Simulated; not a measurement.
# Sb3Zn3Li3, PBE: a self-consistent calculation at fixed positions

Program: an electronic-structure code (development build), plane waves with its own PAW datasets. The cell is a known structure type with other elements put in, at an estimated volume. It was generated, and needn't be a real material.

## Input

Lengths are in Å, energies in eV and positions fractional. Keys for the starting density, mixing and convergence are left out.

```yaml
crystal:
  lattice:
    - [2.312997, 4.006224, 0.0]
    - [-2.312997, 4.006224, 0.0]
    - [0.0, 0.0, 10.128303]
  atoms:
    - { symbol: Sb, position: [0.0, 0.0, 0.0] }
    - { symbol: Zn, position: [0.0, 0.0, 0.29483] }
    - { symbol: Zn, position: [0.0, 0.0, 0.70517] }
    - { symbol: Li, position: [0.3333, 0.3334, 0.5] }
    - { symbol: Zn, position: [0.6667, 0.6666, 0.0] }
    - { symbol: Li, position: [0.3333, 0.3334, 0.16] }
    - { symbol: Li, position: [0.3334, 0.3333, 0.84] }
    - { symbol: Sb, position: [0.6667, 0.6666, 0.36328] }
    - { symbol: Sb, position: [0.6666, 0.6667, 0.63672] }
kpoints:
  mp_grid: { grid: [5, 5, 2], shift: [0.0, 0.0, 0.5] }
magnetization:
  spin_polarized: false
scf:
  occupations: { method: fermi_dirac }
  lower_state_search: "off"
hamiltonian:
  pseudopotentials: { kind: paw }
  xc: pbe
basis:
  ecutwfc: 420
```

## Result

- Free energy: -30026.3084 eV per cell, -3336.2565 eV per atom (its zero depends on the PAW datasets)
- Energy extrapolated to zero smearing: -30026.2405 eV per cell
- Valence electrons: 90
- k-points at the start of the run: 25
- Spin: not polarised

Electrons near each atom are the smooth valence density's integral over a sphere (radii in Å: Sb 1.40, Zn 1.40, Li 1.40). The spheres may overlap, only waves up to 11 Å⁻¹ are summed, and the values aren't ionic charges.

| Atom | Electrons |
|---|---|
| Sb 1 | 13.19 |
| Zn 2 | 11.14 |
| Zn 3 | 11.14 |
| Li 4 | 2.50 |
| Zn 5 | 11.20 |
| Li 6 | 2.50 |
| Li 7 | 2.50 |
| Sb 8 | 13.19 |
| Sb 9 | 13.19 |

Long-wave Fourier components of the smooth valence density, as the integral over the cell of the density times exp(-iG·r), in electrons:

| h k l | d, Å | Re | Im |
|---|---|---|---|
| 0 0 1 | 10.128 | 0.99 | 0.00 |
| 0 0 2 | 5.064 | 1.73 | 0.00 |
| 0 1 0 | 4.006 | 11.3 | 21.7 |
| 1 0 0 | 4.006 | 11.3 | 21.7 |
| 1 1 0 | 4.006 | 11.3 | -21.7 |
| 0 1 1 | 3.725 | 7.26 | -3.79 |
| 0 1 -1 | 3.725 | 7.26 | -3.80 |
| 1 0 1 | 3.725 | 7.26 | -3.79 |
| 1 0 -1 | 3.725 | 7.26 | -3.78 |
| 1 1 1 | 3.725 | 7.26 | 3.79 |
| 1 1 -1 | 3.725 | 7.26 | 3.79 |
| 0 0 3 | 3.376 | 42.9 | 0.00 |
| 0 1 2 | 3.142 | -8.51 | 4.85 |
| 0 1 -2 | 3.142 | -8.51 | 4.86 |

This state isn't known to be the ground state.
